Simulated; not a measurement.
# KCrF6Cs2, LDA: a self-consistent calculation at fixed positions

Program: an electronic-structure code (development build), plane waves with its own PAW datasets. The cell is disordered. It was generated, and needn't be a real material.

## Input

Lengths are in Å, energies in eV and positions fractional. Keys for the starting density, mixing and convergence are left out.

```yaml
crystal:
  lattice:
    - [6.648889, 0.340892, 0.701139]
    - [-0.665762, 5.176518, 0.473231]
    - [-0.242553, -1.312611, 5.712065]
  atoms:
    - { symbol: K, position: [0.761898, 0.794338, 0.047953] }
    - { symbol: Cr, position: [0.116396, 0.726714, 0.346873] }
    - { symbol: F, position: [0.738663, 0.67448, 0.458737] }
    - { symbol: F, position: [0.346313, 0.407925, 0.528455] }
    - { symbol: F, position: [0.143536, 0.78725, 0.986251] }
    - { symbol: F, position: [0.216394, 0.879749, 0.708721] }
    - { symbol: F, position: [0.746856, 0.26611, 0.221188] }
    - { symbol: F, position: [0.513959, 0.849742, 0.395161] }
    - { symbol: Cs, position: [0.36818, 0.26173, 0.049735] }
    - { symbol: Cs, position: [0.927442, 0.249647, 0.632691] }
kpoints:
  mp_grid: { grid: [3, 4, 3], shift: [0.5, 0.0, 0.5] }
magnetization:
  spin_polarized: false
scf:
  occupations: { method: methfessel_paxton, width: 0.0539 }
  lower_state_search: "off"
hamiltonian:
  pseudopotentials: { kind: paw }
  xc: lda
basis:
  ecutwfc: 420
```

## Result

- Free energy: -20587.2659 eV per cell, -2058.7266 eV per atom (its zero depends on the PAW datasets)
- Energy extrapolated to zero smearing: -20587.2627 eV per cell
- Valence electrons: 83
- k-points at the start of the run: 19
- Spin: not polarised

Electrons near each atom are the smooth valence density's integral over a sphere (radii in Å: K 1.40, Cr 1.40, F 0.96, Cs 1.40). The spheres may overlap, only waves up to 11 Å⁻¹ are summed, and the values aren't ionic charges.

| Atom | Electrons |
|---|---|
| K 1 | 7.88 |
| Cr 2 | 12.57 |
| F 3 | 6.53 |
| F 4 | 6.55 |
| F 5 | 6.61 |
| F 6 | 6.58 |
| F 7 | 6.62 |
| F 8 | 6.51 |
| Cs 9 | 6.69 |
| Cs 10 | 6.68 |

Long-wave Fourier components of the smooth valence density, as its integral over the cell times exp(-iG·r), in electrons:

| h k l | d, Å | Re | Im |
|---|---|---|---|
| 1 0 0 | 6.674 | 5.63 | -6.11 |
| 0 0 1 | 5.813 | -10.4 | -13.6 |
| 0 1 0 | 5.188 | 0.72 | 18.1 |
| 1 0 1 | 4.476 | 10.5 | 4.57 |
| 1 0 -1 | 4.296 | -6.68 | -0.82 |
| 1 -1 0 | 4.222 | -5.41 | -10.0 |
| 0 1 -1 | 4.136 | 0.39 | -7.42 |
| 1 1 0 | 3.981 | 6.63 | 7.28 |
| 0 1 1 | 3.651 | 13.4 | -0.24 |
| 1 -1 1 | 3.645 | 0.14 | -0.90 |
| 1 1 -1 | 3.399 | -7.70 | 3.84 |
| 2 0 0 | 3.337 | -17.0 | -6.85 |
| 1 -1 -1 | 3.225 | 2.48 | -13.2 |
| 1 1 1 | 3.180 | 9.55 | 6.94 |

This state isn't known to be the ground state.
